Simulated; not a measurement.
# Ca2C2O6, r2SCAN: a self-consistent calculation at fixed positions

Program: an electronic-structure code (development build), plane waves with its own PAW datasets. The cell is strained, with displaced atoms. It was generated, and needn't be a real material.

## Input

Lengths are in Å, energies in eV and positions fractional. Keys for the starting density, mixing and convergence are left out.

```yaml
crystal:
  lattice:
    - [5.071451, -0.004237, -0.005434]
    - [-2.539395, 4.359892, 4.0e-06]
    - [-2.543268, 1.451067, 5.857392]
  atoms:
    - { symbol: Ca, position: [0.014913, 0.997148, 0.009147] }
    - { symbol: Ca, position: [0.523178, 0.525084, 0.494544] }
    - { symbol: C, position: [0.25134, 0.746365, 0.751227] }
    - { symbol: C, position: [0.727518, 0.203274, 0.249438] }
    - { symbol: O, position: [0.543401, 0.775698, 0.755927] }
    - { symbol: O, position: [0.277646, 0.024526, 0.739547] }
    - { symbol: O, position: [0.01605, 0.537152, 0.743847] }
    - { symbol: O, position: [0.522055, 0.263704, 0.258632] }
    - { symbol: O, position: [0.761201, 0.991873, 0.242086] }
    - { symbol: O, position: [0.980047, 0.487207, 0.23966] }
kpoints:
  mp_grid: { grid: [4, 4, 3], shift: [0.0, 0.5, 0.0] }
magnetization:
  spin_polarized: false
scf:
  occupations: { method: fermi_dirac }
  lower_state_search: "off"
hamiltonian:
  pseudopotentials: { kind: paw }
  xc: r2scan
basis:
  ecutwfc: 500
```

## Result

- Free energy: -7564.2409 eV per cell, -756.4241 eV per atom (its zero depends on the PAW datasets)
- Energy extrapolated to zero smearing: -7564.2409 eV per cell
- Valence electrons: 64
- k-points at the start of the run: 24
- Spin: not polarised

Electrons near each atom are the smooth valence density's integral over a sphere (radii in Å: Ca 1.40, C 1.06, O 0.95). The spheres may overlap, only waves up to 11 Å⁻¹ are summed, and the values aren't ionic charges.

| Atom | Electrons |
|---|---|
| Ca 1 | 8.43 |
| Ca 2 | 8.43 |
| C 3 | 6.24 |
| C 4 | 6.32 |
| O 5 | 5.86 |
| O 6 | 5.96 |
| O 7 | 6.25 |
| O 8 | 6.05 |
| O 9 | 6.17 |
| O 10 | 5.92 |

Long-wave Fourier components of the smooth valence density, as the integral over the cell of the density times exp(-iG·r), in electrons:

| h k l | d, Å | Re | Im |
|---|---|---|---|
| 0 0 1 | 5.856 | -0.01 | -0.70 |
| 1 -1 -1 | 4.257 | -0.84 | 0.66 |
| 1 0 0 | 4.248 | -0.75 | 2.66 |
| 0 1 0 | 4.231 | 1.25 | 1.57 |
| 1 0 -1 | 3.924 | -1.93 | 0.13 |
| 1 -1 0 | 3.922 | -0.92 | -1.24 |
| 0 1 1 | 3.902 | -2.41 | 0.12 |
| 1 -1 -2 | 3.106 | 24.0 | -0.74 |
| 1 0 1 | 3.098 | 25.2 | -1.67 |
| 0 1 -1 | 3.095 | 24.8 | -0.85 |
| 0 0 2 | 2.928 | -19.7 | -1.38 |
| 1 0 -2 | 2.744 | 0.86 | 0.96 |
| 1 -1 1 | 2.741 | 0.48 | -0.13 |
| 0 1 2 | 2.733 | -0.77 | -0.39 |

This state isn't known to be the ground state.
